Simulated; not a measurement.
# O6Ba2SbBi, PBEsol with spin-orbit coupling: a self-consistent calculation at fixed positions

Program: an electronic-structure code (development build), plane waves with its own PAW datasets. The cell matches entry 1526056 of the Crystallography Open Database, at 0.976 times its volume per atom.

## Input

Lengths are in Å, energies in eV and positions fractional. Keys for the starting density, mixing and convergence are left out.

```yaml
crystal:
  lattice:
    - [5.992812, 0.0, 0.0]
    - [2.98027, 5.199209, 0.0]
    - [2.98027, 1.726841, 4.904061]
  atoms:
    - { symbol: O, position: [0.2319, 0.2984, 0.7271] }
    - { symbol: O, position: [0.7271, 0.2319, 0.2984] }
    - { symbol: O, position: [0.2984, 0.7271, 0.2319] }
    - { symbol: O, position: [0.7681, 0.7016, 0.2729] }
    - { symbol: O, position: [0.2729, 0.7681, 0.7016] }
    - { symbol: O, position: [0.7016, 0.2729, 0.7681] }
    - { symbol: Ba, position: [0.2566, 0.2566, 0.2566] }
    - { symbol: Ba, position: [0.7434, 0.7434, 0.7434] }
    - { symbol: Sb, position: [0.5, 0.5, 0.5] }
    - { symbol: Bi, position: [0.0, 0.0, 0.0] }
kpoints:
  mp_grid: { grid: [4, 4, 4], shift: [0.5, 0.5, 0.5] }
magnetization:
  noncollinear: true
  spin_orbit: true
scf:
  occupations: { method: cold, width: 0.1756 }
hamiltonian:
  pseudopotentials: { kind: paw_fr }
  xc: pbesol
basis:
  ecutwfc: 420
```

## Result

- Free energy: -33798.0612 eV per cell, -3379.8061 eV per atom (its zero depends on the PAW datasets)
- Energy extrapolated to zero smearing: -33798.0612 eV per cell
- Valence electrons: 86
- k-points at the start of the run: 12
- Spin: spinor wavefunctions, with every site's spin moment under 0.01 μB

Electrons near each atom are the smooth valence density's integral over a sphere (radii in Å: O 0.95, Ba 1.40, Sb 1.40, Bi 1.40). The spheres may overlap, only waves up to 11 Å⁻¹ are summed, and the values aren't ionic charges.

| Atom | Electrons |
|---|---|
| O 1 | 5.68 |
| O 2 | 5.68 |
| O 3 | 5.68 |
| O 4 | 5.68 |
| O 5 | 5.68 |
| O 6 | 5.68 |
| Ba 7 | 7.37 |
| Ba 8 | 7.37 |
| Sb 9 | 13.91 |
| Bi 10 | 12.88 |

Long-wave Fourier components of the smooth valence density, as its integral over the cell times exp(-iG·r), in electrons:

| h k l | d, Å | Re | Im |
|---|---|---|---|
| 0 1 0 | 4.904 | -4.55 | 0.00 |
| 1 0 0 | 4.904 | -4.55 | 0.00 |
| 0 0 1 | 4.904 | -4.55 | 0.00 |
| 1 1 1 | 4.886 | -0.34 | 0.00 |
| 0 1 1 | 4.243 | 20.5 | 0.00 |
| 1 0 1 | 4.243 | 20.5 | 0.00 |
| 1 1 0 | 4.243 | 20.5 | 0.00 |
| 1 -1 0 | 3.005 | 14.5 | 0.00 |
| 0 1 -1 | 3.005 | 14.5 | 0.00 |
| 1 0 -1 | 3.005 | 14.5 | 0.00 |
| 1 2 1 | 2.996 | 14.7 | 0.00 |
| 1 1 2 | 2.996 | 14.7 | 0.00 |
| 2 1 1 | 2.996 | 14.7 | 0.00 |
| 1 -1 1 | 2.562 | -0.72 | 0.00 |

This state isn't known to be the ground state.
